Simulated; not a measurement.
# AgS, a composed functional: a self-consistent calculation at fixed positions

Program: an electronic-structure code (development build), plane waves with its own PAW datasets. The cell is a known structure type with other elements put in, at an estimated volume. It was generated, and needn't be a real material.

## Input

Lengths are in Å, energies in eV and positions fractional. Keys for the starting density, mixing and convergence are left out.

```yaml
crystal:
  lattice:
    - [0.0, 2.714633, 2.714633]
    - [2.714633, 0.0, 2.714633]
    - [2.714633, 2.714633, 0.0]
  atoms:
    - { symbol: Ag, position: [0.0, 0.0, 0.0] }
    - { symbol: S, position: [0.25, 0.25, 0.25] }
kpoints:
  mp_grid: { grid: [4, 4, 4], shift: [0, 0, 0] }
magnetization:
  spin_polarized: false
scf:
  occupations: { method: fermi_dirac }
hamiltonian:
  pseudopotentials: { kind: paw }
  xc:
    exchange: hjs_pbesol
    correlation: pbesol
    exx: { coeff: 0.252, omega: 0.241 }
basis:
  ecutwfc: 420
```

## Result

The hybrid ran on the mesh above. Its free energy and density were then corrected to a 6×6×6 mesh, by adding the change that a PBEsol run showed between the two meshes.

- Free energy: -8434.1293 eV per cell, -4217.0647 eV per atom (its zero depends on the PAW datasets)
- Valence electrons: 25
- k-points at the start of the run: 8
- Spin: not polarised

Electrons near each atom are the smooth valence density's integral over a sphere (radii in Å: Ag 1.40, S 1.32). The spheres may overlap, only waves up to 11 Å⁻¹ are summed, and the values aren't ionic charges.

| Atom | Electrons |
|---|---|
| Ag 1 | 18.39 |
| S 2 | 5.48 |

Long-wave Fourier components of the smooth valence density, as its integral over the cell times exp(-iG·r), in electrons:

| h k l | d, Å | Re | Im |
|---|---|---|---|
| 0 0 1 | 3.135 | 13.0 | -2.76 |
| 0 1 0 | 3.135 | 13.0 | -2.76 |
| 1 0 0 | 3.135 | 13.0 | -2.76 |
| 1 1 1 | 3.135 | 13.0 | 2.76 |
| 0 1 1 | 2.715 | 9.54 | 0.00 |
| 1 0 1 | 2.715 | 9.54 | 0.00 |
| 1 1 0 | 2.715 | 9.54 | 0.00 |
| 0 1 -1 | 1.919 | 8.52 | 0.00 |
| 1 0 -1 | 1.919 | 8.52 | 0.00 |
| 1 1 2 | 1.919 | 8.52 | 0.00 |
| 1 2 1 | 1.919 | 8.52 | 0.00 |
| 1 -1 0 | 1.919 | 8.52 | 0.00 |
| 2 1 1 | 1.919 | 8.52 | 0.00 |
| 1 1 -1 | 1.637 | 6.01 | -0.14 |

This state isn't known to be the ground state.
